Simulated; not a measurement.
# Co2VGa, PBE: a self-consistent calculation at fixed positions

Program: an electronic-structure code (development build), plane waves with its own PAW datasets. The cell is strained, with displaced atoms. It was generated, and needn't be a real material.

## Input

Lengths are in Å, energies in eV and positions fractional. Keys for the starting density, mixing and convergence are left out.

```yaml
crystal:
  lattice:
    - [0.111796, 2.614029, 2.813277]
    - [2.984919, -0.009262, 2.934335]
    - [3.051306, 2.801475, -0.07565]
  atoms:
    - { symbol: Co, position: [0.181186, 0.298056, 0.257638], spin: 3, spin_axis: [1.0, 0.0, 0.0] }
    - { symbol: Co, position: [0.761949, 0.745867, 0.77839], spin: 3, spin_axis: [1.0, 0.0, 0.0] }
    - { symbol: V, position: [0.477293, 0.446635, 0.508113], spin: 2, spin_axis: [1.0, 0.0, 0.0] }
    - { symbol: Ga, position: [0.01746, 0.047437, 0.013531] }
kpoints:
  mp_grid: { grid: [6, 5, 5], shift: [0.0, 0.5, 0.5] }
magnetization:
  noncollinear: true
  spin_orbit: false
  spin_spiral: { q: [0.0, 0.0, 0.0] }
scf:
  occupations: { method: gaussian, width: 0.0187 }
hamiltonian:
  pseudopotentials: { kind: paw }
  xc: pbe
basis:
  ecutwfc: 420
```

## Result

- Free energy: -16947.6713 eV per cell, -4236.9178 eV per atom (its zero depends on the PAW datasets)
- Energy extrapolated to zero smearing: -16947.6710 eV per cell
- Valence electrons: 60
- k-points at the start of the run: 76
- Spin: spinor wavefunctions, with every site's spin moment under 0.01 μB

Electrons near each atom are the smooth valence density's integral over a sphere (radii in Å: Co 1.39, V 1.40, Ga 1.40). The spheres may overlap, only waves up to 11 Å⁻¹ are summed, and the values aren't ionic charges.

| Atom | Electrons |
|---|---|
| Co 1 | 17.28 |
| Co 2 | 17.21 |
| V 3 | 12.73 |
| Ga 4 | 12.78 |

Long-wave Fourier components of the smooth valence density, as the integral over the cell of the density times exp(-iG·r), in electrons:

| h k l | d, Å | Re | Im |
|---|---|---|---|
| 0 0 1 | 3.430 | 2.35 | -0.56 |
| 0 1 0 | 3.319 | -3.59 | -5.19 |
| 1 1 1 | 3.300 | -3.79 | -7.96 |
| 1 0 0 | 3.131 | 7.17 | -1.09 |
| 0 1 1 | 2.957 | -7.89 | 5.19 |
| 1 1 0 | 2.906 | -9.34 | -0.80 |
| 1 0 1 | 2.704 | -6.54 | -2.45 |
| 1 2 1 | 2.092 | 28.7 | -5.10 |
| 1 1 2 | 2.062 | 30.2 | -5.24 |
| 1 0 -1 | 2.053 | 31.1 | 6.45 |
| 0 1 -1 | 2.053 | 31.3 | 0.24 |
| 1 -1 0 | 1.935 | 28.0 | 5.50 |
| 2 1 1 | 1.913 | 26.7 | 0.88 |
| 0 1 2 | 1.802 | 1.39 | -4.28 |

This state isn't known to be the ground state.
